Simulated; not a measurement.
# Au3PdTl4Cl16, LDA: a self-consistent calculation at fixed positions

Program: an electronic-structure code (development build), plane waves with its own PAW datasets. The cell is a crystal's, with a point defect. It was generated, and needn't be a real material.

## Input

Lengths are in Å, energies in eV and positions fractional. Keys for the starting density, mixing and convergence are left out.

```yaml
crystal:
  lattice:
    - [6.347373, 9.140817, 0.012582]
    - [6.243156, -2.973596, -0.054313]
    - [-4.170086, -3.119827, -9.474928]
  atoms:
    - { symbol: Au, position: [0.769461, 0.249823, 0.505627] }
    - { symbol: Au, position: [0.242003, 0.766163, 0.505067] }
    - { symbol: Au, position: [0.249667, 0.245246, 0.002446] }
    - { symbol: Pd, position: [0.781904, 0.771506, 0.986235] }
    - { symbol: Tl, position: [0.008484, 0.776404, 0.760613] }
    - { symbol: Tl, position: [0.500066, 0.257669, 0.766467] }
    - { symbol: Tl, position: [0.489922, 0.754827, 0.262837] }
    - { symbol: Tl, position: [0.037589, 0.19274, 0.247464] }
    - { symbol: Cl, position: [0.685241, 0.028965, 0.575321] }
    - { symbol: Cl, position: [0.168199, 0.499029, 0.556658] }
    - { symbol: Cl, position: [0.28256, 0.540299, 0.938033] }
    - { symbol: Cl, position: [0.796184, 0.981961, 0.905014] }
    - { symbol: Cl, position: [0.807372, 0.483459, 0.421825] }
    - { symbol: Cl, position: [0.303409, 0.98368, 0.431129] }
    - { symbol: Cl, position: [0.174031, 0.983733, 0.078034] }
    - { symbol: Cl, position: [0.686174, 0.459059, 0.030521] }
    - { symbol: Cl, position: [0.686754, 0.501336, 0.629694] }
    - { symbol: Cl, position: [0.219947, 0.986025, 0.659617] }
    - { symbol: Cl, position: [0.024301, 0.274325, 0.859885] }
    - { symbol: Cl, position: [0.508926, 0.773993, 0.86596] }
    - { symbol: Cl, position: [0.826111, 0.999755, 0.352343] }
    - { symbol: Cl, position: [0.293217, 0.528509, 0.321037] }
    - { symbol: Cl, position: [0.452662, 0.216407, 0.141715] }
    - { symbol: Cl, position: [0.007599, 0.690423, 0.150902] }
kpoints:
  mp_grid: { grid: [2, 3, 2], shift: [0.5, 0.5, 0.5] }
magnetization:
  spin_polarized: false
scf:
  occupations: { method: gaussian, width: 0.0264 }
  lower_state_search: "off"
hamiltonian:
  pseudopotentials: { kind: paw }
  xc: lda
basis:
  ecutwfc: 420
```

## Result

- Free energy: -106737.5588 eV per cell, -4447.3983 eV per atom (its zero depends on the PAW datasets)
- Energy extrapolated to zero smearing: -106737.5519 eV per cell
- Valence electrons: 239
- k-points at the start of the run: 6
- Spin: not polarised

Electrons near each atom are the smooth valence density's integral over a sphere (radii in Å: Au 1.40, Pd 1.40, Tl 1.40, Cl 1.28). The spheres may overlap, only waves up to 11 Å⁻¹ are summed, and the values aren't ionic charges.

| Atom | Electrons |
|---|---|
| Au 1 | 18.05 |
| Au 2 | 18.17 |
| Au 3 | 18.10 |
| Pd 4 | 17.51 |
| Tl 5 | 11.08 |
| Tl 6 | 11.09 |
| Tl 7 | 11.07 |
| Tl 8 | 11.10 |
| Cl 9 | 6.16 |
| Cl 10 | 6.12 |
| Cl 11 | 6.08 |
| Cl 12 | 6.60 |
| Cl 13 | 6.24 |
| Cl 14 | 6.29 |
| Cl 15 | 6.08 |
| Cl 16 | 6.04 |
| Cl 17 | 6.16 |
| Cl 18 | 6.38 |
| Cl 19 | 6.21 |
| Cl 20 | 6.00 |
| Cl 21 | 6.13 |
| Cl 22 | 6.08 |
| Cl 23 | 6.42 |
| Cl 24 | 6.07 |

Long-wave Fourier components of the smooth valence density, as its integral over the cell times exp(-iG·r), in electrons:

| h k l | d, Å | Re | Im |
|---|---|---|---|
| 1 0 0 | 9.867 | 8.16 | -8.81 |
| 0 0 1 | 9.482 | 2.06 | 2.25 |
| 1 0 -1 | 9.125 | 9.36 | -2.19 |
| 0 1 0 | 6.733 | 9.12 | 1.11 |
| 1 1 -1 | 6.109 | -32.2 | 11.2 |
| 0 1 -1 | 5.969 | 0.47 | -0.87 |
| 1 1 0 | 5.757 | 10.5 | 1.32 |
| 1 0 1 | 5.700 | -7.69 | -5.27 |
| 2 0 -1 | 5.469 | 10.8 | 3.99 |
| 1 -1 0 | 5.385 | 3.70 | -3.81 |
| 1 0 -2 | 5.271 | 11.7 | 6.21 |
| 0 1 1 | 5.110 | -0.90 | -1.49 |
| 2 0 0 | 4.934 | -48.6 | 0.50 |
| 1 -1 -1 | 4.918 | 47.8 | 0.79 |

This state isn't known to be the ground state.
